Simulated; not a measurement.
# Yb2C2N6H5, r2SCAN: a self-consistent calculation at fixed positions

Program: an electronic-structure code (development build), plane waves with its own PAW datasets. The cell is a crystal's, with a point defect. It was generated, and needn't be a real material.

## Input

Lengths are in Å, energies in eV and positions fractional. Keys for the starting density, mixing and convergence are left out.

```yaml
crystal:
  lattice:
    - [2.599724, 4.526275, -0.029892]
    - [-2.566164, 4.506894, -0.028028]
    - [-0.002365, -0.04241, 6.690812]
  atoms:
    - { symbol: Yb, position: [0.999108, 0.990473, 0.998961] }
    - { symbol: Yb, position: [0.005093, 0.007035, 0.496224] }
    - { symbol: C, position: [0.333078, 0.334882, 0.249692] }
    - { symbol: C, position: [0.661358, 0.666588, 0.751888] }
    - { symbol: "N", position: [0.31324, 0.080327, 0.25274] }
    - { symbol: "N", position: [0.915763, 0.398117, 0.754043] }
    - { symbol: "N", position: [0.613456, 0.309378, 0.241166] }
    - { symbol: "N", position: [0.677999, 0.928743, 0.753708] }
    - { symbol: "N", position: [0.078212, 0.605043, 0.249424] }
    - { symbol: "N", position: [0.403352, 0.678682, 0.751349] }
    - { symbol: H, position: [0.534396, 0.896919, 0.254696] }
    - { symbol: H, position: [0.088422, 0.439025, 0.746336] }
    - { symbol: H, position: [0.474582, 0.09157, 0.751724] }
    - { symbol: H, position: [0.904552, 0.565522, 0.245003] }
    - { symbol: H, position: [0.429726, 0.472819, 0.751819] }
kpoints:
  mp_grid: { grid: [4, 4, 3], shift: [0.5, 0.0, 0.0] }
magnetization:
  spin_polarized: false
scf:
  occupations: { method: fermi_dirac, width: 0.0469 }
  lower_state_search: standard
hamiltonian:
  pseudopotentials: { kind: paw }
  xc: r2scan
basis:
  ecutwfc: 500
```

## Result

- Free energy: -30511.9640 eV per cell, -2034.1309 eV per atom (its zero depends on the PAW datasets)
- Energy extrapolated to zero smearing: -30511.9054 eV per cell
- Valence electrons: 91
- k-points at the start of the run: 24
- Spin: not polarised

Electrons near each atom are the smooth valence density's integral over a sphere (radii in Å: Yb 1.40, C 1.06, N 1.02, H 0.66). The spheres may overlap, only waves up to 11 Å⁻¹ are summed, and the values aren't ionic charges.

| Atom | Electrons |
|---|---|
| Yb 1 | 21.97 |
| Yb 2 | 21.96 |
| C 3 | 5.04 |
| C 4 | 5.20 |
| N 5 | 5.37 |
| N 6 | 5.44 |
| N 7 | 5.05 |
| N 8 | 5.42 |
| N 9 | 5.43 |
| N 10 | 5.52 |
| H 11 | 0.90 |
| H 12 | 0.96 |
| H 13 | 1.09 |
| H 14 | 0.96 |
| H 15 | 1.00 |

Long-wave Fourier components of the smooth valence density, as its integral over the cell times exp(-iG·r), in electrons:

| h k l | d, Å | Re | Im |
|---|---|---|---|
| 0 0 1 | 6.690 | 0.54 | 0.24 |
| 1 1 0 | 4.516 | 31.9 | -0.02 |
| 1 0 0 | 4.499 | 32.7 | -0.28 |
| 0 1 0 | 4.470 | 32.9 | -0.04 |
| 1 1 -1 | 3.765 | -9.40 | 2.46 |
| 1 0 -1 | 3.745 | 9.35 | 2.47 |
| 0 1 -1 | 3.727 | 9.06 | 2.81 |
| 1 0 1 | 3.721 | -9.55 | -0.37 |
| 1 1 1 | 3.721 | 9.70 | 2.94 |
| 0 1 1 | 3.707 | -9.46 | 0.71 |
| 0 0 2 | 3.345 | 4.50 | 1.21 |
| 1 1 -2 | 2.705 | 35.4 | -0.68 |
| 1 0 -2 | 2.693 | 35.0 | -1.56 |
| 0 1 -2 | 2.686 | 35.1 | -0.82 |

This state isn't known to be the ground state.
